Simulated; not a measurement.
# CeN, a composed functional: a self-consistent calculation at fixed positions

Program: an electronic-structure code (development build), plane waves with its own PAW datasets. The cell is a known structure type with other elements put in, at an estimated volume. It was generated, and needn't be a real material.

## Input

Lengths are in Å, energies in eV and positions fractional. Keys for the starting density, mixing and convergence are left out.

```yaml
crystal:
  lattice:
    - [0.0, 2.582307, 2.582307]
    - [2.582307, 0.0, 2.582307]
    - [2.582307, 2.582307, 0.0]
  atoms:
    - { symbol: Ce, position: [0.0, 0.0, 0.0] }
    - { symbol: "N", position: [0.5, 0.5, 0.5] }
kpoints:
  mp_grid: { grid: [6, 6, 6], shift: [0.0, 0.0, 0.0] }
magnetization:
  spin_polarized: false
scf:
  occupations: { method: fermi_dirac }
  lower_state_search: "off"
hamiltonian:
  pseudopotentials: { kind: paw }
  xc:
    exchange: { pbe: { weight: 1.0, kappa: 0.744, mu: 0.2103 } }
    correlation: pbesol
basis:
  ecutwfc: 420
```

## Result

- Free energy: -6963.0157 eV per cell, -3481.5078 eV per atom (its zero depends on the PAW datasets)
- Energy extrapolated to zero smearing: -6962.9557 eV per cell
- Valence electrons: 17
- k-points at the start of the run: 16
- Spin: not polarised

Electrons near each atom are the smooth valence density's integral over a sphere (radii in Å: Ce 1.40, N 1.02). The spheres may overlap, only waves up to 11 Å⁻¹ are summed, and the values aren't ionic charges.

| Atom | Electrons |
|---|---|
| Ce 1 | 9.37 |
| N 2 | 4.74 |

Long-wave Fourier components of the smooth valence density, as its integral over the cell times exp(-iG·r), in electrons:

| h k l | d, Å | Re | Im |
|---|---|---|---|
| 0 0 1 | 2.982 | 1.06 | 0.00 |
| 0 1 0 | 2.982 | 1.06 | 0.00 |
| 1 0 0 | 2.982 | 1.06 | 0.00 |
| 1 1 1 | 2.982 | 1.06 | 0.00 |
| 0 1 1 | 2.582 | 6.41 | 0.00 |
| 1 0 1 | 2.582 | 6.41 | 0.00 |
| 1 1 0 | 2.582 | 6.41 | 0.00 |
| 1 2 1 | 1.826 | 2.54 | 0.00 |
| 2 1 1 | 1.826 | 2.54 | 0.00 |
| 0 1 -1 | 1.826 | 2.54 | 0.00 |
| 1 0 -1 | 1.826 | 2.54 | 0.00 |
| 1 1 2 | 1.826 | 2.54 | 0.00 |
| 1 -1 0 | 1.826 | 2.54 | 0.00 |
| 0 1 2 | 1.557 | -1.10 | 0.00 |

This state isn't known to be the ground state.
